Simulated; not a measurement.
# Sr6Ge4N4, PBE: a self-consistent calculation at fixed positions

Program: an electronic-structure code (development build), plane waves with its own PAW datasets. The cell is a slab in vacuum. It was generated, and needn't be a real material.

## Input

Lengths are in Å, energies in eV and positions fractional. Keys for the starting density, mixing and convergence are left out.

```yaml
crystal:
  lattice:
    - [4.04304, 0.0, 0.0]
    - [-0.238582, -10.571244, 0.0]
    - [0.0, 0.0, 15.321696]
  atoms:
    - { symbol: Sr, position: [0.225412, 0.793862, 0.17339] }
    - { symbol: Sr, position: [0.738387, 0.033738, 0.035489] }
    - { symbol: Sr, position: [0.230273, 0.290189, 0.449876] }
    - { symbol: Sr, position: [0.762037, 0.08794, 0.28624] }
    - { symbol: Sr, position: [0.25713, 0.932953, 0.495116] }
    - { symbol: Sr, position: [0.750597, 0.444433, 0.239253] }
    - { symbol: Ge, position: [0.249865, 0.222504, 0.152894] }
    - { symbol: Ge, position: [0.754233, 0.602753, 0.052802] }
    - { symbol: Ge, position: [0.2505, 0.619085, 0.387238] }
    - { symbol: Ge, position: [0.757568, 0.74919, 0.357527] }
    - { symbol: "N", position: [0.238429, 0.277557, 0.274344] }
    - { symbol: "N", position: [0.766101, 0.107277, 0.456056] }
    - { symbol: "N", position: [0.241953, 0.04091, 0.157511] }
    - { symbol: "N", position: [0.755757, 0.786895, 0.047585] }
kpoints:
  mp_grid: { grid: [5, 2, 1], shift: [0.0, 0.0, 0.0] }
magnetization:
  spin_polarized: false
scf:
  occupations: { method: fermi_dirac }
  lower_state_search: "off"
hamiltonian:
  pseudopotentials: { kind: paw }
  xc: pbe
basis:
  ecutwfc: 420
```

## Result

- Free energy: -39984.6085 eV per cell, -2856.0435 eV per atom (its zero depends on the PAW datasets)
- Energy extrapolated to zero smearing: -39984.4965 eV per cell
- Valence electrons: 136
- k-points at the start of the run: 6
- Spin: not polarised

Electrons near each atom are the smooth valence density's integral over a sphere (radii in Å: Sr 1.40, Ge 1.40, N 1.02). The spheres may overlap, only waves up to 11 Å⁻¹ are summed, and the values aren't ionic charges.

| Atom | Electrons |
|---|---|
| Sr 1 | 8.04 |
| Sr 2 | 8.02 |
| Sr 3 | 8.01 |
| Sr 4 | 8.08 |
| Sr 5 | 7.98 |
| Sr 6 | 8.01 |
| Ge 7 | 13.27 |
| Ge 8 | 12.78 |
| Ge 9 | 12.84 |
| Ge 10 | 12.89 |
| N 11 | 4.70 |
| N 12 | 4.51 |
| N 13 | 4.71 |
| N 14 | 4.60 |

Long-wave Fourier components of the smooth valence density, as its integral over the cell times exp(-iG·r), in electrons:

| h k l | d, Å | Re | Im |
|---|---|---|---|
| 0 0 1 | 15.322 | -2.69 | -80.4 |
| 0 1 0 | 10.571 | 7.11 | 6.99 |
| 0 1 1 | 8.701 | -0.10 | 0.71 |
| 0 1 -1 | 8.701 | 0.02 | -0.61 |
| 0 0 2 | 7.661 | 8.78 | -0.13 |
| 0 1 2 | 6.203 | -6.70 | 2.44 |
| 0 1 -2 | 6.203 | 17.9 | 22.8 |
| 0 2 0 | 5.286 | -15.1 | -23.5 |
| 0 0 3 | 5.107 | -0.46 | -30.4 |
| 0 2 1 | 4.997 | -7.91 | 9.47 |
| 0 2 -1 | 4.997 | 19.2 | -22.4 |
| 0 1 3 | 4.599 | 3.04 | 29.8 |
| 0 1 -3 | 4.599 | -32.9 | 20.2 |
| 0 2 2 | 4.351 | 13.9 | -12.5 |

This state isn't known to be the ground state.
